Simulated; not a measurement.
# Br2Yb2O2, HSE06: a self-consistent calculation at fixed positions

Program: an electronic-structure code (development build), plane waves with its own PAW datasets. The cell matches entry 1542172 of the Crystallography Open Database, at 1.002 times its volume per atom.

## Input

Lengths are in Å, energies in eV and positions fractional. Keys for the starting density, mixing and convergence are left out.

```yaml
crystal:
  lattice:
    - [3.787492, 0.0, 0.0]
    - [0.0, 3.787492, 0.0]
    - [0.0, 0.0, 8.315131]
  atoms:
    - { symbol: Br, position: [0.0, 0.5, 0.67] }
    - { symbol: Br, position: [0.5, 0.0, 0.33] }
    - { symbol: Yb, position: [0.0, 0.5, 0.133], spin: 1.0 }
    - { symbol: Yb, position: [0.5, 0.0, 0.867], spin: 1.0 }
    - { symbol: O, position: [0.0, 0.0, 0.0] }
    - { symbol: O, position: [0.5, 0.5, 0.0] }
kpoints:
  mp_grid: { grid: [5, 5, 2], shift: [0, 0, 0] }
magnetization:
  spin_polarized: true
scf:
  occupations: { method: gaussian, width: 0.0108 }
hamiltonian:
  pseudopotentials: { kind: paw }
  xc: hse06
basis:
  ecutwfc: 420
```

## Result

- Free energy: -34303.7374 eV per cell, -5717.2896 eV per atom (its zero depends on the PAW datasets)
- Energy extrapolated to zero smearing: -34303.7374 eV per cell
- Valence electrons: 74
- k-points at the start of the run: 12
- Spin: collinear
- Total spin moment of the cell: about 2.0 μB

Electrons near each atom are the smooth valence density's integral over a sphere (radii in Å: Br 1.40, Yb 1.40, O 0.95). The spheres may overlap, only waves up to 11 Å⁻¹ are summed, and the values aren't ionic charges. The spin moments are the program's own, from other spheres that don't overlap.

| Atom | Electrons | Spin moment, μB |
|---|---|---|
| Br 1 | 6.14 | 0.00 |
| Br 2 | 6.14 | 0.00 |
| Yb 3 | 22.01 | 0.98 |
| Yb 4 | 22.01 | 0.98 |
| O 5 | 5.84 | 0.01 |
| O 6 | 5.84 | 0.01 |

Long-wave Fourier components of the smooth valence density, as its integral over the cell times exp(-iG·r), in electrons:

| h k l | d, Å | Re | Im |
|---|---|---|---|
| 0 0 1 | 8.315 | 35.7 | 0.00 |
| 0 0 2 | 4.158 | 2.19 | 0.00 |
| 0 1 1 | 3.447 | 0.00 | 19.5 |
| 0 1 -1 | 3.447 | 0.00 | -19.5 |
| 1 0 1 | 3.447 | 0.00 | -19.5 |
| 1 0 -1 | 3.447 | 0.00 | 19.5 |
| 0 1 2 | 2.800 | 0.00 | 35.2 |
| 0 1 -2 | 2.800 | 0.00 | -35.2 |
| 1 0 2 | 2.800 | 0.00 | -35.2 |
| 1 0 -2 | 2.800 | 0.00 | 35.2 |
| 0 0 3 | 2.772 | -11.5 | 0.00 |
| 1 1 0 | 2.678 | -26.2 | 0.00 |
| 1 -1 0 | 2.678 | -26.2 | 0.00 |
| 1 1 1 | 2.549 | -9.57 | 0.00 |

This state isn't known to be the ground state.
